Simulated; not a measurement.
# Sn2Pb4, PBE: a self-consistent calculation at fixed positions

Program: an electronic-structure code (development build), plane waves with its own PAW datasets. The cell is a known structure type with other elements put in, at an estimated volume. It was generated, and needn't be a real material.

## Input

Lengths are in Å, energies in eV and positions fractional. Keys for the starting density, mixing and convergence are left out.

```yaml
crystal:
  lattice:
    - [6.486344, 0.0, 0.0]
    - [0.0, 7.397069, 0.0]
    - [0.0, 0.0, 3.520543]
  atoms:
    - { symbol: Sn, position: [0.0, 0.0, 0.0] }
    - { symbol: Sn, position: [0.5, 0.5, 0.5] }
    - { symbol: Pb, position: [0.1764, 0.3638, 0.0] }
    - { symbol: Pb, position: [0.8236, 0.6362, 0.0] }
    - { symbol: Pb, position: [0.6764, 0.1362, 0.5] }
    - { symbol: Pb, position: [0.3236, 0.8638, 0.5] }
kpoints:
  mp_grid: { grid: [3, 3, 5], shift: [0.5, 0.0, 0.0] }
magnetization:
  spin_polarized: false
scf:
  occupations: { method: cold, width: 0.0136 }
  lower_state_search: "off"
hamiltonian:
  pseudopotentials: { kind: paw }
  xc: pbe
basis:
  ecutwfc: 420
```

## Result

- Free energy: -59671.8344 eV per cell, -9945.3057 eV per atom (its zero depends on the PAW datasets)
- Energy extrapolated to zero smearing: -59671.8341 eV per cell
- Valence electrons: 84
- k-points at the start of the run: 12
- Spin: not polarised

Electrons near each atom are the smooth valence density's integral over a sphere (radii in Å: Sn 1.40, Pb 1.40). The spheres may overlap, only waves up to 11 Å⁻¹ are summed, and the values aren't ionic charges.

| Atom | Electrons |
|---|---|
| Sn 1 | 12.38 |
| Sn 2 | 12.38 |
| Pb 3 | 12.10 |
| Pb 4 | 12.10 |
| Pb 5 | 12.10 |
| Pb 6 | 12.10 |

Long-wave Fourier components of the smooth valence density, as its integral over the cell times exp(-iG·r), in electrons:

| h k l | d, Å | Re | Im |
|---|---|---|---|
| 1 1 0 | 4.877 | 9.61 | 0.00 |
| 1 -1 0 | 4.877 | 9.61 | 0.00 |
| 0 2 0 | 3.699 | 14.1 | 0.00 |
| 2 0 0 | 3.243 | -2.00 | 0.00 |
| 1 2 0 | 3.213 | 28.3 | 0.00 |
| 1 -2 0 | 3.213 | -28.3 | 0.00 |
| 0 1 1 | 3.179 | -3.66 | 0.00 |
| 0 1 -1 | 3.179 | -3.66 | 0.00 |
| 1 0 1 | 3.094 | 30.5 | 0.00 |
| 1 0 -1 | 3.094 | 30.5 | 0.00 |
| 2 1 0 | 2.970 | -17.8 | 0.00 |
| 2 -1 0 | 2.970 | 17.8 | 0.00 |
| 1 1 1 | 2.854 | -19.1 | 0.00 |
| 1 1 -1 | 2.854 | -19.1 | 0.00 |

This state isn't known to be the ground state.
